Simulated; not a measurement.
# Re4V2C4, r2SCAN: a self-consistent calculation at fixed positions

Program: an electronic-structure code (development build), plane waves with its own PAW datasets. The cell is a known structure type with other elements put in, then strained and with its atoms displaced. It was generated, and needn't be a real material.

## Input

Lengths are in Å, energies in eV and positions fractional. Keys for the starting density, mixing and convergence are left out.

```yaml
crystal:
  lattice:
    - [2.99517, 0.000895, 0.002502]
    - [1.496129, -4.870564, 0.002507]
    - [-0.006137, 0.001894, -7.377592]
  atoms:
    - { symbol: Re, position: [0.15016, 0.724247, 0.936983] }
    - { symbol: Re, position: [0.869066, 0.268358, 0.442437] }
    - { symbol: Re, position: [0.855091, 0.299156, 0.068654] }
    - { symbol: Re, position: [0.128513, 0.733254, 0.58009] }
    - { symbol: V, position: [0.406011, 0.19087, 0.747141] }
    - { symbol: V, position: [0.617969, 0.80361, 0.243279] }
    - { symbol: C, position: [0.762694, 0.478321, 0.73831] }
    - { symbol: C, position: [0.234546, 0.506584, 0.254632] }
    - { symbol: C, position: [0.479286, 0.003488, 0.991023] }
    - { symbol: C, position: [0.4844, 0.979585, 0.498955] }
kpoints:
  mp_grid: { grid: [6, 4, 3], shift: [0.5, 0.0, 0.0] }
magnetization:
  spin_polarized: false
scf:
  occupations: { method: fermi_dirac, width: 0.0176 }
  lower_state_search: "off"
hamiltonian:
  pseudopotentials: { kind: paw }
  xc: r2scan
basis:
  ecutwfc: 500
```

## Result

- Free energy: -50362.1101 eV per cell, -5036.2110 eV per atom (its zero depends on the PAW datasets)
- Energy extrapolated to zero smearing: -50362.1072 eV per cell
- Valence electrons: 102
- k-points at the start of the run: 36
- Spin: not polarised

Electrons near each atom are the smooth valence density's integral over a sphere (radii in Å: Re 1.40, V 1.40, C 1.06). The spheres may overlap, only waves up to 11 Å⁻¹ are summed, and the values aren't ionic charges.

| Atom | Electrons |
|---|---|
| Re 1 | 14.10 |
| Re 2 | 14.02 |
| Re 3 | 13.99 |
| Re 4 | 14.19 |
| V 5 | 13.03 |
| V 6 | 12.88 |
| C 7 | 3.90 |
| C 8 | 3.87 |
| C 9 | 4.27 |
| C 10 | 4.39 |

Long-wave Fourier components of the smooth valence density, as its integral over the cell times exp(-iG·r), in electrons:

| h k l | d, Å | Re | Im |
|---|---|---|---|
| 0 0 1 | 7.378 | 0.19 | 1.46 |
| 0 1 0 | 4.871 | -0.52 | 0.58 |
| 0 1 -1 | 4.066 | -4.27 | 0.15 |
| 0 1 1 | 4.064 | 0.22 | 2.39 |
| 0 0 2 | 3.689 | 7.11 | -3.36 |
| 0 1 -2 | 2.941 | -1.25 | -1.95 |
| 0 1 2 | 2.940 | 0.58 | 0.50 |
| 1 0 0 | 2.863 | 3.45 | 0.33 |
| 1 1 0 | 2.862 | 1.94 | -0.86 |
| 1 0 -1 | 2.671 | -15.6 | -0.02 |
| 1 1 -1 | 2.670 | 12.7 | -1.73 |
| 1 0 1 | 2.668 | 13.2 | -0.87 |
| 1 1 1 | 2.667 | -13.2 | 1.15 |
| 0 0 3 | 2.459 | 0.76 | 0.77 |

This state isn't known to be the ground state.
